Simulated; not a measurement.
# SmGa2Pd2, a composed functional: a self-consistent calculation at fixed positions

Program: an electronic-structure code (development build), plane waves with its own PAW datasets. The cell is a crystal's, with a point defect. It was generated, and needn't be a real material.

## Input

Lengths are in Å, energies in eV and positions fractional. Keys for the starting density, mixing and convergence are left out.

```yaml
crystal:
  lattice:
    - [0.080968, 4.232486, 0.27512]
    - [4.502309, 0.080968, -0.050658]
    - [2.354189, 1.817019, -5.01581]
  atoms:
    - { symbol: Sm, position: [0.024699, 0.021835, 0.010289] }
    - { symbol: Ga, position: [0.727437, 0.258397, 0.485193] }
    - { symbol: Pd, position: [0.252307, 0.777427, 0.480986] }
    - { symbol: Pd, position: [0.394354, 0.370215, 0.22987] }
    - { symbol: Ga, position: [0.618766, 0.631504, 0.757062] }
kpoints:
  mp_grid: { grid: [5, 5, 4], shift: [0.0, 0.0, 0.5] }
magnetization:
  spin_polarized: false
scf:
  occupations: { method: fermi_dirac }
  lower_state_search: "off"
hamiltonian:
  pseudopotentials: { kind: paw }
  xc: { exchange: { b88: 0.76, rpbe: 0.24 }, correlation: pbe }
basis:
  ecutwfc: 420
```

## Result

- Free energy: -29825.9930 eV per cell, -5965.1986 eV per atom (its zero depends on the PAW datasets)
- Energy extrapolated to zero smearing: -29825.5740 eV per cell
- Valence electrons: 78
- k-points at the start of the run: 50
- Spin: not polarised

Electrons near each atom are the smooth valence density's integral over a sphere (radii in Å: Sm 1.40, Ga 1.40, Pd 1.40). The spheres may overlap, only waves up to 11 Å⁻¹ are summed, and the values aren't ionic charges.

| Atom | Electrons |
|---|---|
| Sm 1 | 13.62 |
| Ga 2 | 12.29 |
| Pd 3 | 17.44 |
| Pd 4 | 17.61 |
| Ga 5 | 12.27 |

Long-wave Fourier components of the smooth valence density, as its integral over the cell times exp(-iG·r), in electrons:

| h k l | d, Å | Re | Im |
|---|---|---|---|
| 0 0 1 | 5.094 | -11.5 | -7.69 |
| 0 1 1 | 4.157 | -9.83 | -4.36 |
| 1 0 0 | 4.079 | -9.61 | -7.03 |
| 0 1 0 | 4.075 | -4.00 | -0.64 |
| 1 0 1 | 3.717 | -5.70 | 3.73 |
| 1 1 1 | 3.134 | 8.57 | -4.05 |
| 1 -1 0 | 3.012 | 8.78 | -4.81 |
| 1 0 -1 | 2.829 | 21.3 | -1.35 |
| 1 1 0 | 2.768 | 28.0 | -1.40 |
| 0 1 2 | 2.747 | 18.5 | 2.78 |
| 1 -1 -1 | 2.731 | 31.2 | 3.43 |
| 0 1 -1 | 2.676 | 18.5 | -4.38 |
| 1 1 2 | 2.579 | 27.2 | -2.00 |
| 0 0 2 | 2.547 | 7.14 | 1.13 |

This state isn't known to be the ground state.
